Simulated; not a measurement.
# Tm2Br2O2, a composed functional: a self-consistent calculation at fixed positions

Program: an electronic-structure code (development build), plane waves with its own PAW datasets. The cell is a known structure type with other elements put in, at an estimated volume. It was generated, and needn't be a real material.

## Input

Lengths are in Å, energies in eV and positions fractional. Keys for the starting density, mixing and convergence are left out.

```yaml
crystal:
  lattice:
    - [3.763534, 0.0, 0.0]
    - [0.0, 3.763534, 0.0]
    - [0.0, 0.0, 8.351634]
  atoms:
    - { symbol: Tm, position: [0.75, 0.75, 0.36724], spin: 2.0 }
    - { symbol: Tm, position: [0.25, 0.25, 0.63276], spin: -2.0 }
    - { symbol: Br, position: [0.25, 0.25, 0.1718] }
    - { symbol: Br, position: [0.75, 0.75, 0.8282] }
    - { symbol: O, position: [0.75, 0.25, 0.5] }
    - { symbol: O, position: [0.25, 0.75, 0.5] }
kpoints:
  mp_grid: { grid: [5, 5, 2], shift: [0, 0, 0] }
magnetization:
  spin_polarized: true
scf:
  occupations: { method: fermi_dirac, width: 0.033 }
hamiltonian:
  pseudopotentials: { kind: paw }
  xc: { exchange: pbe, correlation: pbe, exx: { coeff: 0.41 } }
basis:
  ecutwfc: 420
```

## Result

- Free energy: -32535.2540 eV per cell, -5422.5423 eV per atom (its zero depends on the PAW datasets)
- Energy extrapolated to zero smearing: -32535.2540 eV per cell
- Valence electrons: 72
- k-points at the start of the run: 12
- Spin: collinear
- Total spin moment of the cell: about 0.0 μB

Electrons near each atom are the smooth valence density's integral over a sphere (radii in Å: Tm 1.40, Br 1.40, O 0.95). The spheres may overlap, only waves up to 11 Å⁻¹ are summed, and the values aren't ionic charges. The spin moments are the program's own, from other spheres that don't overlap.

| Atom | Electrons | Spin moment, μB |
|---|---|---|
| Tm 1 | 20.84 | 1.99 |
| Tm 2 | 20.84 | -1.99 |
| Br 3 | 6.19 | 0.00 |
| Br 4 | 6.19 | 0.00 |
| O 5 | 5.89 | 0.00 |
| O 6 | 5.89 | 0.00 |

Long-wave Fourier components of the smooth valence density, as its integral over the cell times exp(-iG·r), in electrons:

| h k l | d, Å | Re | Im |
|---|---|---|---|
| 0 0 1 | 8.352 | -34.6 | 0.00 |
| 0 0 2 | 4.176 | 2.32 | 0.00 |
| 0 1 1 | 3.431 | 18.3 | 0.01 |
| 0 1 -1 | 3.431 | -18.3 | 0.00 |
| 1 0 1 | 3.431 | 18.3 | 0.00 |
| 1 0 -1 | 3.431 | -18.3 | -0.01 |
| 0 1 2 | 2.796 | -33.9 | 0.00 |
| 0 1 -2 | 2.796 | 33.9 | 0.00 |
| 1 0 2 | 2.796 | -33.9 | 0.00 |
| 1 0 -2 | 2.796 | 33.9 | 0.00 |
| 0 0 3 | 2.784 | 10.4 | 0.00 |
| 1 1 0 | 2.661 | -24.8 | 0.00 |
| 1 -1 0 | 2.661 | 24.8 | 0.00 |
| 1 1 1 | 2.536 | 8.87 | -0.01 |

This state isn't known to be the ground state. An open f shell has many self-consistent states, and a run often ends in a higher one.
